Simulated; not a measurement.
# Pb4O4H4I4, PBE: a self-consistent calculation at fixed positions

Program: an electronic-structure code (development build), plane waves with its own PAW datasets. The cell matches entry 9017629 of the Crystallography Open Database, at 0.991 times its volume per atom.

## Input

Lengths are in Å, energies in eV and positions fractional. Keys for the starting density, mixing and convergence are left out.

```yaml
crystal:
  lattice:
    - [7.799687, 0.0, 0.0]
    - [0.0, 4.1974, 0.0]
    - [0.0, 0.0, 10.439323]
  atoms:
    - { symbol: Pb, position: [0.8194, 0.25, 0.58142] }
    - { symbol: Pb, position: [0.6806, 0.75, 0.08142] }
    - { symbol: Pb, position: [0.3194, 0.25, 0.91858] }
    - { symbol: Pb, position: [0.1806, 0.75, 0.41858] }
    - { symbol: O, position: [0.881, 0.75, 0.473] }
    - { symbol: O, position: [0.619, 0.25, 0.973] }
    - { symbol: O, position: [0.381, 0.75, 0.027] }
    - { symbol: O, position: [0.119, 0.25, 0.527] }
    - { symbol: H, position: [0.76, 0.75, 0.41] }
    - { symbol: H, position: [0.74, 0.25, 0.91] }
    - { symbol: H, position: [0.26, 0.75, 0.09] }
    - { symbol: H, position: [0.24, 0.25, 0.59] }
    - { symbol: I, position: [0.5471, 0.25, 0.3206] }
    - { symbol: I, position: [0.9529, 0.75, 0.8206] }
    - { symbol: I, position: [0.0471, 0.25, 0.1794] }
    - { symbol: I, position: [0.4529, 0.75, 0.6794] }
kpoints:
  mp_grid: { grid: [3, 4, 2], shift: [0.5, 0.5, 0.0] }
magnetization:
  spin_polarized: false
scf:
  occupations: { method: fermi_dirac }
  lower_state_search: "off"
hamiltonian:
  pseudopotentials: { kind: paw }
  xc: pbe
basis:
  ecutwfc: 420
```

## Result

- Free energy: -80013.5706 eV per cell, -5000.8482 eV per atom (its zero depends on the PAW datasets)
- Energy extrapolated to zero smearing: -80013.5706 eV per cell
- Valence electrons: 152
- k-points at the start of the run: 8
- Spin: not polarised

Electrons near each atom are the smooth valence density's integral over a sphere (radii in Å: Pb 1.40, O 0.95, H 0.66, I 1.40). The spheres may overlap, only waves up to 11 Å⁻¹ are summed, and the values aren't ionic charges.

| Atom | Electrons |
|---|---|
| Pb 1 | 11.83 |
| Pb 2 | 11.83 |
| Pb 3 | 11.83 |
| Pb 4 | 11.83 |
| O 5 | 5.67 |
| O 6 | 5.67 |
| O 7 | 5.67 |
| O 8 | 5.67 |
| H 9 | 0.70 |
| H 10 | 0.70 |
| H 11 | 0.70 |
| H 12 | 0.70 |
| I 13 | 15.09 |
| I 14 | 15.09 |
| I 15 | 15.09 |
| I 16 | 15.09 |

Long-wave Fourier components of the smooth valence density, as its integral over the cell times exp(-iG·r), in electrons:

| h k l | d, Å | Re | Im |
|---|---|---|---|
| 1 0 1 | 6.248 | -9.29 | 0.00 |
| 1 0 -1 | 6.248 | -9.29 | 0.00 |
| 0 0 2 | 5.220 | 9.16 | 0.00 |
| 1 0 2 | 4.338 | 11.8 | 0.00 |
| 1 0 -2 | 4.338 | -11.8 | 0.00 |
| 2 0 0 | 3.900 | 15.8 | 0.00 |
| 0 1 1 | 3.894 | -21.3 | 0.00 |
| 0 1 -1 | 3.894 | 21.3 | 0.00 |
| 2 0 1 | 3.653 | -33.4 | 0.00 |
| 2 0 -1 | 3.653 | 33.4 | 0.00 |
| 1 1 1 | 3.484 | -17.6 | 0.00 |
| 1 1 -1 | 3.484 | -17.6 | 0.00 |
| 1 -1 1 | 3.484 | 17.6 | 0.00 |
| 1 -1 -1 | 3.484 | 17.6 | 0.00 |

This state isn't known to be the ground state.
